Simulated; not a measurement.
# Tb4Si2, PBE +U: a self-consistent calculation at fixed positions

Program: an electronic-structure code (development build), plane waves with its own PAW datasets. The cell is a known structure type with other elements put in, then strained and with its atoms displaced. It was generated, and needn't be a real material.

## Input

Lengths are in Å, energies in eV and positions fractional. Keys for the starting density, mixing and convergence are left out.

```yaml
crystal:
  lattice:
    - [6.654136, 0.009171, 0.013788]
    - [-3.319126, 5.733857, 0.006863]
    - [0.007553, 0.008701, 3.623445]
  atoms:
    - { symbol: Tb, position: [0.00619, 0.019672, 0.004725] }
    - { symbol: Tb, position: [0.483635, 0.002646, 0.470393] }
    - { symbol: Tb, position: [0.496656, 0.490748, 0.496672] }
    - { symbol: Tb, position: [0.025063, 0.497835, 0.492165] }
    - { symbol: Si, position: [0.349781, 0.679511, 0.979069] }
    - { symbol: Si, position: [0.678538, 0.353904, 0.014738] }
kpoints:
  mp_grid: { grid: [3, 3, 5], shift: [0.5, 0.5, 0.0] }
magnetization:
  spin_polarized: true
scf:
  occupations: { method: fermi_dirac }
hamiltonian:
  pseudopotentials: { kind: paw }
  xc: pbe
  hubbard:
    projectors: all-electron-ortho-atomic
    sites: [{ species: Tb, l: f, u: 8.18, j: 0.91 }]
basis:
  ecutwfc: 420
```

## Result

- Free energy: -41044.7471 eV per cell, -6840.7912 eV per atom (its zero depends on the PAW datasets)
- Energy extrapolated to zero smearing: -41044.6876 eV per cell
- Valence electrons: 84
- k-points at the start of the run: 23
- Spin: collinear
- Total spin moment of the cell: about 25.8 μB

Electrons near each atom are the smooth valence density's integral over a sphere (radii in Å: Tb 1.40, Si 1.40). The spheres may overlap, only waves up to 11 Å⁻¹ are summed, and the values aren't ionic charges. The spin moments are the program's own, from other spheres that don't overlap.

| Atom | Electrons | Spin moment, μB |
|---|---|---|
| Tb 1 | 16.57 | 6.38 |
| Tb 2 | 17.06 | 6.07 |
| Tb 3 | 17.11 | 6.06 |
| Tb 4 | 17.05 | 6.07 |
| Si 5 | 3.87 | -0.04 |
| Si 6 | 3.76 | -0.04 |

Long-wave Fourier components of the smooth valence density, as its integral over the cell times exp(-iG·r), in electrons:

| h k l | d, Å | Re | Im |
|---|---|---|---|
| 1 0 0 | 5.763 | -3.29 | -4.90 |
| 1 -1 0 | 5.750 | -2.59 | 1.55 |
| 0 1 0 | 5.738 | -3.30 | -3.08 |
| 0 0 1 | 3.623 | -22.7 | -3.68 |
| 2 -1 0 | 3.327 | 3.39 | 7.26 |
| 1 1 0 | 3.321 | 2.98 | -0.91 |
| 1 -2 0 | 3.313 | 2.69 | 0.17 |
| 1 0 1 | 3.076 | 21.9 | 4.40 |
| 0 1 1 | 3.070 | 21.8 | -1.93 |
| 1 -1 1 | 3.067 | 21.2 | 2.89 |
| 1 -1 -1 | 3.064 | 22.0 | -1.34 |
| 1 0 -1 | 3.059 | 22.0 | 1.47 |
| 0 1 -1 | 3.057 | 22.4 | 1.42 |
| 2 0 0 | 2.882 | 42.7 | -1.39 |

This state isn't known to be the ground state. An open f shell has many self-consistent states, and a run often ends in a higher one.
